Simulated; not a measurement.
# Si2Tb2Ru2, r2SCAN: a self-consistent calculation at fixed positions

Program: an electronic-structure code (development build), plane waves with its own PAW datasets. The cell is a slab in vacuum. It was generated, and needn't be a real material.

## Input

Lengths are in Å, energies in eV and positions fractional. Keys for the starting density, mixing and convergence are left out.

```yaml
crystal:
  lattice:
    - [6.925596, 0.0, 0.0]
    - [0.094343, -4.468804, 0.0]
    - [0.0, 0.0, 16.102748]
  atoms:
    - { symbol: Si, position: [0.183217, 0.245003, 0.067118] }
    - { symbol: Si, position: [0.820795, 0.782694, 0.183118] }
    - { symbol: Tb, position: [0.665136, 0.263322, 0.059191], spin: 6.0 }
    - { symbol: Tb, position: [0.328224, 0.822357, 0.176514], spin: 6.0 }
    - { symbol: Ru, position: [0.003197, 0.277473, 0.179448], spin: 2.0 }
    - { symbol: Ru, position: [0.005893, 0.755957, 0.059411], spin: 2.0 }
kpoints:
  mp_grid: { grid: [3, 4, 1], shift: [0.5, 0.5, 0.0] }
magnetization:
  spin_polarized: true
scf:
  occupations: { method: gaussian, width: 0.047 }
hamiltonian:
  pseudopotentials: { kind: paw }
  xc: r2scan
basis:
  ecutwfc: 500
```

## Result

- Free energy: -32971.0228 eV per cell, -5495.1705 eV per atom (its zero depends on the PAW datasets)
- Energy extrapolated to zero smearing: -32971.0208 eV per cell
- Valence electrons: 78
- k-points at the start of the run: 6
- Spin: collinear
- Total spin moment of the cell: about 14.0 μB

Electrons near each atom are the smooth valence density's integral over a sphere (radii in Å: Si 1.40, Tb 1.40, Ru 1.40). The spheres may overlap, only waves up to 11 Å⁻¹ are summed, and the values aren't ionic charges. The spin moments are the program's own, from other spheres that don't overlap.

| Atom | Electrons | Spin moment, μB |
|---|---|---|
| Si 1 | 3.63 | -0.02 |
| Si 2 | 3.33 | -0.02 |
| Tb 3 | 16.61 | 6.04 |
| Tb 4 | 16.68 | 6.03 |
| Ru 5 | 15.23 | 0.36 |
| Ru 6 | 15.12 | 0.43 |

Long-wave Fourier components of the smooth valence density, as the integral over the cell of the density times exp(-iG·r), in electrons:

| h k l | d, Å | Re | Im |
|---|---|---|---|
| 0 0 1 | 16.103 | 52.0 | -48.4 |
| 0 0 2 | 8.051 | 3.82 | -52.4 |
| 1 0 0 | 6.924 | 15.4 | -1.23 |
| 1 0 1 | 6.361 | 3.07 | -5.28 |
| 1 0 -1 | 6.361 | 16.6 | 14.3 |
| 0 0 3 | 5.368 | -17.8 | -22.2 |
| 1 0 2 | 5.250 | -2.51 | 4.50 |
| 1 0 -2 | 5.250 | 2.39 | 24.4 |
| 0 1 0 | 4.469 | 4.04 | -1.30 |
| 0 1 1 | 4.306 | 2.27 | -6.16 |
| 0 1 -1 | 4.306 | 0.77 | 1.59 |
| 1 0 3 | 4.242 | 6.78 | 12.0 |
| 1 0 -3 | 4.242 | -14.2 | 18.7 |
| 0 0 4 | 4.026 | -5.07 | -0.79 |

A later search on this cell and these settings reached a state 3.3 meV per atom lower, so the state above isn't the ground state. An open f shell has many self-consistent states, and a run often ends in a higher one.
